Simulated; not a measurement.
# P8Na8, r2SCAN: a self-consistent calculation at fixed positions

Program: an electronic-structure code (development build), plane waves with its own PAW datasets. The cell is a crystal's, with a point defect. It was generated, and needn't be a real material. It carries a charge of +1 e.

## Input

Lengths are in Å, energies in eV and positions fractional. Keys for the starting density, mixing and convergence are left out.

```yaml
crystal:
  lattice:
    - [5.979785, 0.056743, 0.012045]
    - [0.053031, 5.550257, -0.059839]
    - [0.020231, -0.107546, 10.100793]
  atoms:
    - { symbol: P, position: [0.452067, 0.420527, 0.145668] }
    - { symbol: P, position: [0.084854, 0.607481, 0.643891] }
    - { symbol: P, position: [0.89803, 0.081565, 0.858592] }
    - { symbol: P, position: [0.573446, 0.938126, 0.386402] }
    - { symbol: Na, position: [0.305677, 0.079619, 0.284486] }
    - { symbol: P, position: [0.183569, 0.892532, 0.778257] }
    - { symbol: P, position: [0.763452, 0.353811, 0.720685] }
    - { symbol: P, position: [0.696179, 0.613905, 0.212978] }
    - { symbol: Na, position: [0.440431, 0.903543, 0.020876] }
    - { symbol: Na, position: [0.05192, 0.114857, 0.547485] }
    - { symbol: Na, position: [0.922021, 0.583817, 0.976859] }
    - { symbol: Na, position: [0.558467, 0.407004, 0.440824] }
    - { symbol: P, position: [0.129137, 0.680171, 0.345343] }
    - { symbol: Na, position: [0.389651, 0.358315, 0.81752] }
    - { symbol: Na, position: [0.631444, 0.828866, 0.656388] }
    - { symbol: Na, position: [0.865574, 0.080701, 0.165265] }
kpoints:
  mp_grid: { grid: [3, 3, 2], shift: [0.0, 0.5, 0.0] }
magnetization:
  spin_polarized: false
scf:
  occupations: { method: fermi_dirac }
  lower_state_search: "off"
hamiltonian:
  pseudopotentials: { kind: paw }
  xc: r2scan
total_charge: 1
basis:
  ecutwfc: 500
```

## Result

- Free energy: -17987.9199 eV per cell, -1124.2450 eV per atom (its zero depends on the PAW datasets)
- Energy extrapolated to zero smearing: -17987.8398 eV per cell
- Valence electrons: 111
- k-points at the start of the run: 10
- Spin: not polarised

Electrons near each atom are the smooth valence density's integral over a sphere (radii in Å: P 1.39, Na 1.40). The spheres may overlap, only waves up to 11 Å⁻¹ are summed, and the values aren't ionic charges.

| Atom | Electrons |
|---|---|
| P 1 | 4.73 |
| P 2 | 4.45 |
| P 3 | 4.70 |
| P 4 | 4.38 |
| Na 5 | 8.89 |
| P 6 | 4.81 |
| P 7 | 4.54 |
| P 8 | 4.75 |
| Na 9 | 8.24 |
| Na 10 | 8.30 |
| Na 11 | 8.26 |
| Na 12 | 8.33 |
| P 13 | 3.96 |
| Na 14 | 8.37 |
| Na 15 | 8.31 |
| Na 16 | 8.26 |

Long-wave Fourier components of the smooth valence density, as the integral over the cell of the density times exp(-iG·r), in electrons:

| h k l | d, Å | Re | Im |
|---|---|---|---|
| 0 0 1 | 10.099 | -0.18 | 0.03 |
| 1 0 0 | 5.979 | -6.95 | 2.62 |
| 0 1 0 | 5.548 | 8.48 | -2.62 |
| 1 0 1 | 5.155 | 1.17 | 6.92 |
| 1 0 -1 | 5.135 | 2.56 | -3.83 |
| 0 0 2 | 5.050 | -4.84 | -1.94 |
| 0 1 -1 | 4.908 | 0.86 | 11.7 |
| 0 1 1 | 4.819 | -4.25 | -1.83 |
| 1 1 0 | 4.106 | -0.68 | -5.24 |
| 1 -1 0 | 4.029 | 8.18 | -5.07 |
| 1 0 2 | 3.866 | 15.4 | -3.36 |
| 1 0 -2 | 3.850 | -7.06 | 11.4 |
| 1 1 -1 | 3.821 | -4.04 | 5.24 |
| 1 1 1 | 3.787 | -11.8 | 0.39 |

This state isn't known to be the ground state.
